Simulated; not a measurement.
# Sr2F2Zn2C2, r2SCAN: a self-consistent calculation at fixed positions

Program: an electronic-structure code (development build), plane waves with its own PAW datasets. The cell is a known structure type with other elements put in, at an estimated volume. It was generated, and needn't be a real material.

## Input

Lengths are in Å, energies in eV and positions fractional. Keys for the starting density, mixing and convergence are left out.

```yaml
crystal:
  lattice:
    - [3.853269, 0.0, 0.0]
    - [0.0, 3.853269, 0.0]
    - [0.0, 0.0, 8.612907]
  atoms:
    - { symbol: Sr, position: [0.25, 0.25, 0.3424] }
    - { symbol: Sr, position: [0.75, 0.75, 0.6576] }
    - { symbol: F, position: [0.25, 0.75, 0.5] }
    - { symbol: F, position: [0.75, 0.25, 0.5] }
    - { symbol: Zn, position: [0.25, 0.75, 0.0] }
    - { symbol: Zn, position: [0.75, 0.25, 0.0] }
    - { symbol: C, position: [0.75, 0.75, 0.1642] }
    - { symbol: C, position: [0.25, 0.25, 0.8358] }
kpoints:
  mp_grid: { grid: [5, 5, 2], shift: [0.5, 0.5, 0.5] }
magnetization:
  spin_polarized: false
scf:
  occupations: { method: fermi_dirac, width: 0.0141 }
  lower_state_search: "off"
hamiltonian:
  pseudopotentials: { kind: paw }
  xc: r2scan
basis:
  ecutwfc: 500
```

## Result

- Free energy: -15886.6531 eV per cell, -1985.8316 eV per atom (its zero depends on the PAW datasets)
- Energy extrapolated to zero smearing: -15886.6495 eV per cell
- Valence electrons: 66
- k-points at the start of the run: 6
- Spin: not polarised

Electrons near each atom are the smooth valence density's integral over a sphere (radii in Å: Sr 1.40, F 0.96, Zn 1.40, C 1.06). The spheres may overlap, only waves up to 11 Å⁻¹ are summed, and the values aren't ionic charges.

| Atom | Electrons |
|---|---|
| Sr 1 | 8.10 |
| Sr 2 | 8.10 |
| F 3 | 6.80 |
| F 4 | 6.80 |
| Zn 5 | 11.27 |
| Zn 6 | 11.27 |
| C 7 | 3.33 |
| C 8 | 3.33 |

Long-wave Fourier components of the smooth valence density, as its integral over the cell times exp(-iG·r), in electrons:

| h k l | d, Å | Re | Im |
|---|---|---|---|
| 0 0 1 | 8.613 | 3.31 | 0.00 |
| 0 0 2 | 4.306 | 24.1 | 0.00 |
| 0 1 1 | 3.517 | -4.43 | 0.00 |
| 0 1 -1 | 3.517 | 4.43 | 0.00 |
| 1 0 1 | 3.517 | -4.43 | 0.00 |
| 1 0 -1 | 3.517 | 4.43 | 0.00 |
| 0 1 2 | 2.872 | 12.0 | 0.00 |
| 0 1 -2 | 2.872 | -12.0 | 0.00 |
| 1 0 2 | 2.872 | 12.0 | 0.00 |
| 1 0 -2 | 2.872 | -12.0 | 0.00 |
| 0 0 3 | 2.871 | 9.91 | 0.00 |
| 1 1 0 | 2.725 | 14.1 | 0.00 |
| 1 -1 0 | 2.725 | -14.1 | 0.00 |
| 1 1 1 | 2.598 | 7.63 | 0.00 |

This state isn't known to be the ground state.
